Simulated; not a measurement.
# AsBO4, a composed functional: a self-consistent calculation at fixed positions

Program: an electronic-structure code (development build), plane waves with its own PAW datasets. The cell is a known structure type with other elements put in, then strained and with its atoms displaced. It was generated, and needn't be a real material.

## Input

Lengths are in Å, energies in eV and positions fractional. Keys for the starting density, mixing and convergence are left out.

```yaml
crystal:
  lattice:
    - [-0.082969, 4.313828, -0.050686]
    - [4.455815, -0.082969, -0.200619]
    - [2.340175, 2.154275, -3.816478]
  atoms:
    - { symbol: As, position: [0.005792, 0.000758, 0.994849] }
    - { symbol: B, position: [0.751833, 0.252798, 0.50694] }
    - { symbol: O, position: [0.394343, 0.261714, 0.737191] }
    - { symbol: O, position: [0.726297, 0.134141, 0.25773] }
    - { symbol: O, position: [0.866398, 0.983099, 0.749409] }
    - { symbol: O, position: [0.002053, 0.612834, 0.261618] }
kpoints:
  mp_grid: { grid: [3, 3, 3], shift: [0, 0, 0] }
magnetization:
  spin_polarized: false
scf:
  occupations: { method: fermi_dirac }
hamiltonian:
  pseudopotentials: { kind: paw }
  xc: { exchange: pbesol, correlation: pbesol, exx: { coeff: 0.175 } }
basis:
  ecutwfc: 420
```

## Result

The hybrid ran on the mesh above. Its free energy and density were then corrected to a 5×5×5 mesh, by adding the change that a PBEsol run showed between the two meshes.

- Free energy: -7223.2557 eV per cell, -1203.8760 eV per atom (its zero depends on the PAW datasets)
- Valence electrons: 42
- k-points at the start of the run: 14
- Spin: not polarised

Electrons near each atom are the smooth valence density's integral over a sphere (radii in Å: As 1.40, B 1.15, O 0.95). The spheres may overlap, only waves up to 11 Å⁻¹ are summed, and the values aren't ionic charges.

| Atom | Electrons |
|---|---|
| As 1 | 18.25 |
| B 2 | 4.60 |
| O 3 | 6.16 |
| O 4 | 5.82 |
| O 5 | 6.01 |
| O 6 | 6.13 |

Long-wave Fourier components of the smooth valence density, as its integral over the cell times exp(-iG·r), in electrons:

| h k l | d, Å | Re | Im |
|---|---|---|---|
| 0 1 1 | 3.958 | 15.5 | 7.38 |
| 1 0 1 | 3.760 | 15.1 | -6.35 |
| 1 0 0 | 3.680 | 14.5 | 6.55 |
| 0 0 1 | 3.679 | 8.42 | 0.40 |
| 0 1 0 | 3.664 | 14.9 | -6.38 |
| 1 -1 0 | 3.156 | 8.02 | -1.11 |
| 1 1 1 | 3.034 | 8.09 | -0.05 |
| 1 -1 -1 | 2.449 | 9.46 | -12.0 |
| 1 1 2 | 2.435 | 9.37 | -11.6 |
| 1 -1 1 | 2.345 | 8.92 | 11.5 |
| 1 1 0 | 2.257 | 8.21 | 10.6 |
| 0 1 2 | 2.231 | 4.25 | 3.27 |
| 0 2 1 | 2.220 | 0.69 | 0.31 |
| 2 0 1 | 2.155 | 0.46 | -0.34 |

This state isn't known to be the ground state.
